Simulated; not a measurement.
# SiCu2Se4Zn, PBEsol with spin-orbit coupling: a self-consistent calculation at fixed positions

Program: an electronic-structure code (development build), plane waves with its own PAW datasets. The cell is a known structure type with other elements put in, at an estimated volume. It was generated, and needn't be a real material.

## Input

Lengths are in Å, energies in eV and positions fractional. Keys for the starting density, mixing and convergence are left out.

```yaml
crystal:
  lattice:
    - [0.0, 5.648945, 0.0]
    - [5.648945, 0.0, 0.0]
    - [2.824472, 2.824472, -5.43122]
  atoms:
    - { symbol: Si, position: [0.5, 0.5, 0.0] }
    - { symbol: Cu, position: [0.25, 0.75, 0.5] }
    - { symbol: Cu, position: [0.75, 0.25, 0.5] }
    - { symbol: Se, position: [0.4042, 0.4042, 0.7326] }
    - { symbol: Se, position: [0.5958, 0.1368, 0.2674] }
    - { symbol: Se, position: [0.8632, 0.8632, 0.7326] }
    - { symbol: Se, position: [0.1368, 0.5958, 0.2674] }
    - { symbol: Zn, position: [0.0, 0.0, 0.0] }
kpoints:
  mp_grid: { grid: [4, 4, 4], shift: [0.0, 0.0, 0.5] }
magnetization:
  noncollinear: true
  spin_orbit: true
scf:
  occupations: { method: fermi_dirac }
hamiltonian:
  pseudopotentials: { kind: paw_fr }
  xc: pbesol
basis:
  ecutwfc: 420
```

## Result

- Free energy: -38781.0117 eV per cell, -4847.6265 eV per atom (its zero depends on the PAW datasets)
- Energy extrapolated to zero smearing: -38781.0103 eV per cell
- Valence electrons: 118
- k-points at the start of the run: 11
- Spin: spinor wavefunctions, with every site's spin moment under 0.01 μB

Electrons near each atom are the smooth valence density's integral over a sphere (radii in Å: Si 1.40, Cu 1.40, Se 1.40, Zn 1.40). The spheres may overlap, only waves up to 11 Å⁻¹ are summed, and the values aren't ionic charges.

| Atom | Electrons |
|---|---|
| Si 1 | 3.47 |
| Cu 2 | 18.73 |
| Cu 3 | 18.73 |
| Se 4 | 15.17 |
| Se 5 | 15.17 |
| Se 6 | 15.17 |
| Se 7 | 15.17 |
| Zn 8 | 11.03 |

Long-wave Fourier components of the smooth valence density, as its integral over the cell times exp(-iG·r), in electrons:

| h k l | d, Å | Re | Im |
|---|---|---|---|
| 0 0 1 | 5.431 | -27.7 | 0.00 |
| 0 1 0 | 5.012 | 3.18 | 0.00 |
| 1 0 0 | 5.012 | 3.18 | 0.00 |
| 0 1 1 | 5.012 | 3.18 | 0.00 |
| 1 0 1 | 5.012 | 3.18 | 0.00 |
| 1 1 1 | 3.994 | -20.3 | 0.00 |
| 1 -1 0 | 3.994 | -20.3 | 0.00 |
| 1 1 0 | 3.218 | 39.8 | 44.4 |
| 1 1 2 | 3.218 | 39.8 | -44.4 |
| 1 -1 1 | 3.218 | 39.8 | 44.4 |
| 1 -1 -1 | 3.218 | 39.8 | -44.4 |
| 0 1 2 | 3.048 | 12.1 | 0.00 |
| 0 1 -1 | 3.048 | 12.1 | 0.00 |
| 1 0 2 | 3.048 | 12.1 | 0.00 |

This state isn't known to be the ground state.
